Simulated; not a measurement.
# AlC3N3, r2SCAN50: a self-consistent calculation at fixed positions

Program: an electronic-structure code (development build), plane waves with its own PAW datasets. The system is an isolated atom, molecule or cluster in a periodic box.

## Input

Lengths are in Å, energies in eV and positions fractional. Keys for the starting density, mixing and convergence are left out.

```yaml
crystal:
  lattice:
    - [12.453072, 0.0, 0.0]
    - [0.0, 12.852283, 0.0]
    - [0.0, 0.0, 11.647146]
  atoms:
    - { symbol: Al, position: [0.509015, 0.490886436, 0.513306429] }
    - { symbol: C, position: [0.397986269, 0.488933074, 0.407227436] }
    - { symbol: "N", position: [0.32989763, 0.469925265, 0.352724948] }
    - { symbol: C, position: [0.527267978, 0.609211568, 0.594194729] }
    - { symbol: "N", position: [0.535683795, 0.680349481, 0.647275052] }
    - { symbol: C, position: [0.608455455, 0.384141665, 0.526852998] }
    - { symbol: "N", position: [0.67010237, 0.319650519, 0.542509711] }
kpoints:
  mp_grid: { grid: [1, 1, 1], shift: [0, 0, 0] }
magnetization:
  spin_polarized: false
scf:
  occupations: { method: fermi_dirac, width: 0.0228 }
hamiltonian:
  pseudopotentials: { kind: paw }
  xc: r2scan50
basis:
  ecutwfc: 500
```

## Result

- Free energy: -2442.2481 eV per cell, -348.8926 eV per atom (its zero depends on the PAW datasets)
- Valence electrons: 30
- k-points at the start of the run: 1
- Spin: not polarised

Electrons near each atom are the smooth valence density's integral over a sphere (radii in Å: Al 1.40, C 1.06, N 1.02). The spheres may overlap, only waves up to 11 Å⁻¹ are summed, and the values aren't ionic charges.

| Atom | Electrons |
|---|---|
| Al 1 | 2.97 |
| C 2 | 5.05 |
| N 3 | 5.41 |
| C 4 | 4.99 |
| N 5 | 5.34 |
| C 6 | 4.81 |
| N 7 | 5.24 |

Long-wave Fourier components of the smooth valence density, as its integral over the cell times exp(-iG·r), in electrons:

| h k l | d, Å | Re | Im |
|---|---|---|---|
| 0 1 0 | 12.852 | -21.2 | -1.46 |
| 1 0 0 | 12.453 | -21.8 | 2.04 |
| 0 0 1 | 11.647 | -23.2 | 2.17 |
| 1 1 0 | 8.944 | 18.5 | -0.04 |
| 1 -1 0 | 8.944 | 12.2 | 3.75 |
| 0 1 1 | 8.630 | 12.1 | 4.50 |
| 0 1 -1 | 8.630 | 20.6 | 1.49 |
| 1 0 1 | 8.506 | 9.33 | -6.95 |
| 1 0 -1 | 8.506 | 24.4 | 0.29 |
| 1 1 1 | 7.093 | -5.46 | 1.38 |
| 1 1 -1 | 7.093 | -25.9 | -1.54 |
| 1 -1 1 | 7.093 | -6.62 | -0.73 |
| 1 -1 -1 | 7.093 | -9.96 | 0.36 |
| 0 2 0 | 6.426 | 4.54 | 2.45 |

This state isn't known to be the ground state.
